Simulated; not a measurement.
# Lu2Fe4, r2SCANh: a self-consistent calculation at fixed positions

Program: an electronic-structure code (development build), plane waves with its own PAW datasets. The cell is a known structure type with other elements put in, at an estimated volume. It was generated, and needn't be a real material.

## Input

Lengths are in Å, energies in eV and positions fractional. Keys for the starting density, mixing and convergence are left out.

```yaml
crystal:
  lattice:
    - [0.0, 3.564877, 3.564877]
    - [3.564877, 0.0, 3.564877]
    - [3.564877, 3.564877, 0.0]
  atoms:
    - { symbol: Lu, position: [0.0, 0.0, 0.0], spin: 0.0 }
    - { symbol: Lu, position: [0.25, 0.25, 0.25], spin: 0.0 }
    - { symbol: Fe, position: [0.625, 0.625, 0.625], spin: 4.0 }
    - { symbol: Fe, position: [0.125, 0.625, 0.625], spin: 4.0 }
    - { symbol: Fe, position: [0.625, 0.625, 0.125], spin: 4.0 }
    - { symbol: Fe, position: [0.625, 0.125, 0.625], spin: 4.0 }
kpoints:
  mp_grid: { grid: [3, 3, 3], shift: [0, 0, 0] }
magnetization:
  spin_polarized: true
scf:
  occupations: { method: fermi_dirac }
hamiltonian:
  pseudopotentials: { kind: paw }
  xc: r2scanh
basis:
  ecutwfc: 500
```

## Result

The hybrid ran on the mesh above. Its free energy and density were then corrected to a 5×5×5 mesh, by adding the change that an r2SCAN run showed between the two meshes.

- Free energy: -47423.2025 eV per cell, -7903.8671 eV per atom (its zero depends on the PAW datasets)
- Valence electrons: 114
- k-points at the start of the run: 4
- Spin: collinear
- Total spin moment of the cell: about 7.6 μB

Electrons near each atom are the smooth valence density's integral over a sphere (radii in Å: Lu 1.40, Fe 1.40). The spheres may overlap, only waves up to 11 Å⁻¹ are summed, and the values aren't ionic charges. The spin moments are the program's own, from other spheres that don't overlap.

| Atom | Electrons | Spin moment, μB |
|---|---|---|
| Lu 1 | 23.13 | -0.56 |
| Lu 2 | 23.13 | -0.56 |
| Fe 3 | 15.86 | 2.65 |
| Fe 4 | 15.86 | 2.65 |
| Fe 5 | 15.86 | 2.65 |
| Fe 6 | 15.86 | 2.65 |

Long-wave Fourier components of the smooth valence density, as its integral over the cell times exp(-iG·r), in electrons:

| h k l | d, Å | Re | Im |
|---|---|---|---|
| 0 0 1 | 4.116 | 1.31 | -1.31 |
| 0 1 0 | 4.116 | 1.31 | -1.31 |
| 1 0 0 | 4.116 | 1.31 | -1.31 |
| 1 1 1 | 4.116 | 1.31 | 1.31 |
| 1 1 2 | 2.521 | 30.7 | 0.00 |
| 1 2 1 | 2.521 | 30.7 | 0.00 |
| 1 -1 0 | 2.521 | 30.7 | 0.00 |
| 2 1 1 | 2.521 | 30.7 | 0.00 |
| 0 1 -1 | 2.521 | 30.7 | 0.00 |
| 1 0 -1 | 2.521 | 30.7 | 0.00 |
| 0 1 2 | 2.150 | 26.1 | 26.1 |
| 0 2 1 | 2.150 | 26.1 | 26.1 |
| 1 0 2 | 2.150 | 26.1 | 26.1 |
| 1 2 0 | 2.150 | 26.1 | 26.1 |

This state isn't known to be the ground state.
